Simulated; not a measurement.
# Cs2Sb2O4Cl2, a composed functional: a self-consistent calculation at fixed positions

Program: an electronic-structure code (development build), plane waves with its own PAW datasets. The cell is a known structure type with other elements put in, at an estimated volume. It was generated, and needn't be a real material.

## Input

Lengths are in Å, energies in eV and positions fractional. Keys for the starting density, mixing and convergence are left out.

```yaml
crystal:
  lattice:
    - [5.755091, 0.0, 0.0]
    - [2.877546, -6.288693, 0.0]
    - [0.0, 0.0, -5.595884]
  atoms:
    - { symbol: Cs, position: [0.3812, 0.2376, 0.75] }
    - { symbol: Cs, position: [0.6188, 0.7624, 0.25] }
    - { symbol: Sb, position: [0.0795, 0.841, 0.75] }
    - { symbol: Sb, position: [0.9205, 0.159, 0.25] }
    - { symbol: O, position: [0.2183, 0.0, 0.0] }
    - { symbol: O, position: [0.7817, 0.0, 0.5] }
    - { symbol: O, position: [0.7817, 0.0, 0.0] }
    - { symbol: O, position: [0.2183, 0.0, 0.5] }
    - { symbol: Cl, position: [0.7458, 0.5084, 0.75] }
    - { symbol: Cl, position: [0.2542, 0.4916, 0.25] }
kpoints:
  mp_grid: { grid: [2, 2, 2], shift: [0, 0, 0] }
magnetization:
  spin_polarized: false
scf:
  occupations: { method: fermi_dirac }
hamiltonian:
  pseudopotentials: { kind: paw }
  xc:
    exchange: pbe
    correlation: pbe
    exx: [{ coeff: 0.204, omega: 1.146 }, { coeff: 0.099 }]
basis:
  ecutwfc: 420
```

## Result

The hybrid ran on the mesh above. Its free energy and density were then corrected to a 4×3×3 mesh, by adding the change that a PBE run showed between the two meshes.

- Free energy: -28750.5544 eV per cell, -2875.0554 eV per atom (its zero depends on the PAW datasets)
- Valence electrons: 86
- k-points at the start of the run: 6
- Spin: not polarised

Electrons near each atom are the smooth valence density's integral over a sphere (radii in Å: Cs 1.40, Sb 1.40, O 0.95, Cl 1.28). The spheres may overlap, only waves up to 11 Å⁻¹ are summed, and the values aren't ionic charges.

| Atom | Electrons |
|---|---|
| Cs 1 | 6.81 |
| Cs 2 | 6.81 |
| Sb 3 | 13.00 |
| Sb 4 | 13.00 |
| O 5 | 5.65 |
| O 6 | 5.65 |
| O 7 | 5.65 |
| O 8 | 5.65 |
| Cl 9 | 6.17 |
| Cl 10 | 6.17 |

Long-wave Fourier components of the smooth valence density, as its integral over the cell times exp(-iG·r), in electrons:

| h k l | d, Å | Re | Im |
|---|---|---|---|
| 0 1 0 | 6.289 | 25.4 | 0.00 |
| 1 0 0 | 5.233 | 16.1 | 0.00 |
| 1 1 0 | 5.233 | 16.1 | 0.00 |
| 0 1 1 | 4.181 | -8.58 | 0.00 |
| 0 1 -1 | 4.181 | 8.58 | 0.00 |
| 1 0 1 | 3.822 | 6.69 | 0.00 |
| 1 0 -1 | 3.822 | -6.69 | 0.00 |
| 1 1 1 | 3.822 | -6.69 | 0.00 |
| 1 1 -1 | 3.822 | 6.69 | 0.00 |
| 1 -1 0 | 3.389 | 10.5 | 0.00 |
| 1 2 0 | 3.389 | 10.5 | 0.00 |
| 0 2 0 | 3.144 | 12.0 | 0.00 |
| 1 2 1 | 2.899 | -28.0 | 0.00 |
| 1 2 -1 | 2.899 | 28.0 | 0.00 |

This state isn't known to be the ground state.
